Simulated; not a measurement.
# As4Pb2Ag4, a composed functional: a self-consistent calculation at fixed positions

Program: an electronic-structure code (development build), plane waves with its own PAW datasets. The cell is a known structure type with other elements put in, then strained and with its atoms displaced. It was generated, and needn't be a real material.

## Input

Lengths are in Å, energies in eV and positions fractional. Keys for the starting density, mixing and convergence are left out.

```yaml
crystal:
  lattice:
    - [3.425931, 5.193418, 3.882215]
    - [6.808674, 0.250412, 0.128681]
    - [-3.067299, 4.745346, -3.596953]
  atoms:
    - { symbol: As, position: [0.607185, 0.872905, 0.753123] }
    - { symbol: As, position: [0.246633, 0.638242, 0.124294] }
    - { symbol: As, position: [0.365048, 0.147925, 0.270582] }
    - { symbol: As, position: [0.768187, 0.35923, 0.875477] }
    - { symbol: Pb, position: [0.391663, 0.749259, 0.87007] }
    - { symbol: Pb, position: [0.611816, 0.254397, 0.108928] }
    - { symbol: Ag, position: [0.492709, 0.000718, 0.493161] }
    - { symbol: Ag, position: [0.986831, 0.500324, 0.009863] }
    - { symbol: Ag, position: [0.018215, 0.478908, 0.477073] }
    - { symbol: Ag, position: [0.000798, 0.991245, 0.488474] }
kpoints:
  mp_grid: { grid: [2, 2, 2], shift: [0, 0, 0] }
magnetization:
  spin_polarized: false
scf:
  occupations: { method: fermi_dirac, width: 0.0262 }
hamiltonian:
  pseudopotentials: { kind: paw }
  xc:
    exchange: hjs_pbesol
    correlation: pbesol
    exx: { coeff: 0.243, omega: 0.295 }
basis:
  ecutwfc: 420
```

## Result

The hybrid ran on the mesh above. Its free energy and density were then corrected to a 3×4×3 mesh, by adding the change that a PBEsol run showed between the two meshes.

- Free energy: -73062.4764 eV per cell, -7306.2476 eV per atom (its zero depends on the PAW datasets)
- Valence electrons: 164
- k-points at the start of the run: 8
- Spin: not polarised

Electrons near each atom are the smooth valence density's integral over a sphere (radii in Å: As 1.40, Pb 1.40, Ag 1.40). The spheres may overlap, only waves up to 11 Å⁻¹ are summed, and the values aren't ionic charges.

| Atom | Electrons |
|---|---|
| As 1 | 14.44 |
| As 2 | 14.32 |
| As 3 | 14.70 |
| As 4 | 14.44 |
| Pb 5 | 12.23 |
| Pb 6 | 12.24 |
| Ag 7 | 18.51 |
| Ag 8 | 18.21 |
| Ag 9 | 18.18 |
| Ag 10 | 18.19 |

Long-wave Fourier components of the smooth valence density, as its integral over the cell times exp(-iG·r), in electrons:

| h k l | d, Å | Re | Im |
|---|---|---|---|
| 1 0 0 | 6.065 | -1.61 | -2.98 |
| 1 1 0 | 5.809 | -26.0 | -3.17 |
| 0 0 1 | 5.750 | 0.65 | -4.16 |
| 0 1 -1 | 5.418 | -25.4 | -1.28 |
| 0 1 0 | 5.056 | -0.04 | -2.54 |
| 1 0 1 | 4.954 | -35.9 | 0.63 |
| 1 1 -1 | 4.922 | -1.41 | -4.03 |
| 1 0 -1 | 3.673 | 15.7 | 10.1 |
| 2 1 0 | 3.663 | 17.0 | 2.04 |
| 1 1 1 | 3.569 | 42.9 | 1.18 |
| 1 -1 1 | 3.509 | -42.7 | -3.29 |
| 1 2 -1 | 3.397 | -17.8 | -0.36 |
| 0 1 -2 | 3.342 | -15.8 | -5.76 |
| 2 1 -1 | 3.118 | -28.0 | -9.59 |

This state isn't known to be the ground state.
